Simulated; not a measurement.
# Ba2Mn4O6, r2SCAN +U: a self-consistent calculation at fixed positions

Program: an electronic-structure code (development build), plane waves with its own PAW datasets. The cell matches entry 2002227 of the Crystallography Open Database, at 1.009 times its volume per atom.

## Input

Lengths are in Å, energies in eV and positions fractional. Keys for the starting density, mixing and convergence are left out.

```yaml
crystal:
  lattice:
    - [0.0, 4.39782873, 0.0]
    - [5.4995425, -2.19891437, 1.78119586]
    - [-10.999085, 0.0, 3.56239171]
  atoms:
    - { symbol: Ba, position: [0.25, 0.5, 0.25], spin: 0.0 }
    - { symbol: Ba, position: [0.75, 0.5, 0.75], spin: 0.0 }
    - { symbol: Mn, position: [0.09415, 0.1883, 0.40585], spin: 4.5 }
    - { symbol: Mn, position: [0.59415, 0.1883, 0.90585], spin: -4.5 }
    - { symbol: Mn, position: [0.40585, 0.8117, 0.09415], spin: 4.5 }
    - { symbol: Mn, position: [0.90585, 0.8117, 0.59415], spin: -4.5 }
    - { symbol: O, position: [0.1015, 0.203, 0.8985], spin: 0.0 }
    - { symbol: O, position: [0.6015, 0.203, 0.3985], spin: 0.0 }
    - { symbol: O, position: [0.3985, 0.797, 0.6015], spin: 0.0 }
    - { symbol: O, position: [0.8985, 0.797, 0.1015], spin: 0.0 }
    - { symbol: O, position: [0.0, 0.0, 0.5], spin: 0.0 }
    - { symbol: O, position: [0.5, 0.0, 0.0], spin: 0.0 }
kpoints:
  mp_grid: { grid: [5, 5, 3], shift: [0.0, 0.0, 0.5] }
magnetization:
  spin_polarized: true
scf:
  occupations: { method: fermi_dirac }
hamiltonian:
  pseudopotentials: { kind: paw }
  xc: r2scan
  hubbard:
    projectors: all-electron-ortho-atomic
    sites: [{ species: Mn, l: d, u_eff: 6.95 }]
basis:
  ecutwfc: 500
```

## Result

- Free energy: -30963.2671 eV per cell, -2580.2723 eV per atom (its zero depends on the PAW datasets)
- Energy extrapolated to zero smearing: -30963.2671 eV per cell
- Valence electrons: 116
- k-points at the start of the run: 24
- Spin: collinear
- Total spin moment of the cell: about 0.0 μB

Electrons near each atom are the smooth valence density's integral over a sphere (radii in Å: Ba 1.40, Mn 1.40, O 0.95). The spheres may overlap, only waves up to 11 Å⁻¹ are summed, and the values aren't ionic charges. The spin moments are the program's own, from other spheres that don't overlap.

| Atom | Electrons | Spin moment, μB |
|---|---|---|
| Ba 1 | 7.40 | 0.00 |
| Ba 2 | 7.40 | 0.00 |
| Mn 3 | 14.20 | 4.17 |
| Mn 4 | 14.20 | -4.17 |
| Mn 5 | 14.20 | 4.17 |
| Mn 6 | 14.20 | -4.17 |
| O 7 | 5.73 | -0.04 |
| O 8 | 5.73 | 0.04 |
| O 9 | 5.73 | -0.04 |
| O 10 | 5.73 | 0.04 |
| O 11 | 5.70 | 0.00 |
| O 12 | 5.70 | 0.00 |

Long-wave Fourier components of the smooth valence density, as its integral over the cell times exp(-iG·r), in electrons:

| h k l | d, Å | Re | Im |
|---|---|---|---|
| 0 1 -2 | 5.500 | -30.9 | 0.00 |
| 1 0 -1 | 4.083 | -11.8 | 0.00 |
| 1 -1 1 | 4.083 | -11.8 | 0.00 |
| 0 1 0 | 3.389 | 24.0 | 0.00 |
| 0 0 2 | 3.389 | 24.0 | 0.00 |
| 1 1 -3 | 2.816 | 20.0 | 0.00 |
| 1 -2 3 | 2.816 | 20.0 | 0.00 |
| 1 0 1 | 2.768 | -36.5 | 0.00 |
| 1 -1 -1 | 2.768 | -36.5 | 0.00 |
| 0 2 -4 | 2.750 | 21.9 | 0.00 |
| 0 2 -2 | 2.555 | -43.6 | 0.00 |
| 0 1 -4 | 2.555 | -43.6 | 0.00 |
| 1 1 -1 | 2.473 | 0.74 | 0.00 |
| 1 -2 1 | 2.473 | 0.74 | 0.00 |

This state isn't known to be the ground state.
